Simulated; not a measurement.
# PbTe, PBE0: a self-consistent calculation at fixed positions

Program: an electronic-structure code (development build), plane waves with its own PAW datasets. The cell matches entry 1538618 of the Crystallography Open Database, at 0.938 times its volume per atom.

## Input

Lengths are in Å, energies in eV and positions fractional. Keys for the starting density, mixing and convergence are left out.

```yaml
crystal:
  lattice:
    - [0.0, 3.162751, 3.162751]
    - [3.162751, 0.0, 3.162751]
    - [3.162751, 3.162751, 0.0]
  atoms:
    - { symbol: Pb, position: [0.0, 0.0, 0.0] }
    - { symbol: Te, position: [0.5, 0.5, 0.5] }
kpoints:
  mp_grid: { grid: [3, 3, 3], shift: [0, 0, 0] }
magnetization:
  spin_polarized: false
scf:
  occupations: { method: fermi_dirac, width: 0.01 }
hamiltonian:
  pseudopotentials: { kind: paw }
  xc: pbe0
basis:
  ecutwfc: 420
```

## Result

The hybrid ran on the mesh above. Its free energy and density were then corrected to a 5×5×5 mesh, by adding the change that a PBE run showed between the two meshes.

- Free energy: -18891.3213 eV per cell, -9445.6606 eV per atom (its zero depends on the PAW datasets)
- Valence electrons: 30
- k-points at the start of the run: 4
- Spin: not polarised

Electrons near each atom are the smooth valence density's integral over a sphere (radii in Å: Pb 1.40, Te 1.40). The spheres may overlap, only waves up to 11 Å⁻¹ are summed, and the values aren't ionic charges.

| Atom | Electrons |
|---|---|
| Pb 1 | 11.89 |
| Te 2 | 14.16 |

Long-wave Fourier components of the smooth valence density, as its integral over the cell times exp(-iG·r), in electrons:

| h k l | d, Å | Re | Im |
|---|---|---|---|
| 0 1 0 | 3.652 | -2.09 | 0.00 |
| 1 0 0 | 3.652 | -2.09 | 0.00 |
| 1 1 1 | 3.652 | -2.09 | 0.00 |
| 0 0 1 | 3.652 | -2.09 | 0.00 |
| 1 1 0 | 3.163 | 17.7 | 0.00 |
| 0 1 1 | 3.163 | 17.7 | 0.00 |
| 1 0 1 | 3.163 | 17.7 | 0.00 |
| 1 -1 0 | 2.236 | 12.0 | 0.00 |
| 1 2 1 | 2.236 | 12.0 | 0.00 |
| 2 1 1 | 2.236 | 12.0 | 0.00 |
| 0 1 -1 | 2.236 | 12.0 | 0.00 |
| 1 0 -1 | 2.236 | 12.0 | 0.00 |
| 1 1 2 | 2.236 | 12.0 | 0.00 |
| 0 2 1 | 1.907 | -1.61 | 0.00 |

This state isn't known to be the ground state.
